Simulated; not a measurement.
# Au5ZnMo, r2SCAN: a self-consistent calculation at fixed positions

Program: an electronic-structure code (development build), plane waves with its own PAW datasets. The cell is a known structure type with other elements put in, then strained and with its atoms displaced. It was generated, and needn't be a real material.

## Input

Lengths are in Å, energies in eV and positions fractional. Keys for the starting density, mixing and convergence are left out.

```yaml
crystal:
  lattice:
    - [4.187729, -0.009584, -0.008383]
    - [-0.009584, 4.190897, 0.010082]
    - [-0.014723, 0.017708, 7.385885]
  atoms:
    - { symbol: Au, position: [0.497491, 0.980324, 0.726904] }
    - { symbol: Au, position: [0.013826, 0.504706, 0.722844] }
    - { symbol: Au, position: [0.484675, 0.988042, 0.273101] }
    - { symbol: Au, position: [0.96664, 0.509792, 0.269811] }
    - { symbol: Au, position: [0.015283, 0.000945, 0.00572] }
    - { symbol: Zn, position: [0.51072, 0.50808, 0.995196] }
    - { symbol: Mo, position: [0.000196, 0.999744, 0.503133] }
kpoints:
  mp_grid: { grid: [4, 4, 3], shift: [0.5, 0.5, 0.0] }
magnetization:
  spin_polarized: false
scf:
  occupations: { method: fermi_dirac }
  lower_state_search: "off"
hamiltonian:
  pseudopotentials: { kind: paw }
  xc: r2scan
basis:
  ecutwfc: 500
```

## Result

- Free energy: -74108.7653 eV per cell, -10586.9665 eV per atom (its zero depends on the PAW datasets)
- Energy extrapolated to zero smearing: -74108.6857 eV per cell
- Valence electrons: 121
- k-points at the start of the run: 24
- Spin: not polarised

Electrons near each atom are the smooth valence density's integral over a sphere (radii in Å: Au 1.40, Zn 1.40, Mo 1.40). The spheres may overlap, only waves up to 11 Å⁻¹ are summed, and the values aren't ionic charges.

| Atom | Electrons |
|---|---|
| Au 1 | 17.94 |
| Au 2 | 17.94 |
| Au 3 | 17.93 |
| Au 4 | 17.94 |
| Au 5 | 17.85 |
| Zn 6 | 11.08 |
| Mo 7 | 12.56 |

Long-wave Fourier components of the smooth valence density, as its integral over the cell times exp(-iG·r), in electrons:

| h k l | d, Å | Re | Im |
|---|---|---|---|
| 0 0 1 | 7.386 | 5.84 | -0.17 |
| 0 1 0 | 4.191 | 14.7 | 4.67 |
| 1 0 0 | 4.188 | 14.5 | -0.62 |
| 0 0 2 | 3.693 | -20.2 | -2.00 |
| 0 1 1 | 3.652 | -4.85 | -0.76 |
| 1 0 -1 | 3.649 | -7.58 | -0.11 |
| 0 1 -1 | 3.638 | -4.37 | 0.39 |
| 1 0 1 | 3.637 | -1.95 | -1.10 |
| 1 -1 0 | 2.969 | -18.5 | -2.67 |
| 1 1 0 | 2.955 | -18.5 | -6.12 |
| 0 1 2 | 2.777 | 9.92 | -3.22 |
| 1 0 -2 | 2.775 | 10.8 | 1.91 |
| 1 0 2 | 2.764 | 9.26 | -3.17 |
| 0 1 -2 | 2.764 | 9.73 | -2.08 |

This state isn't known to be the ground state.
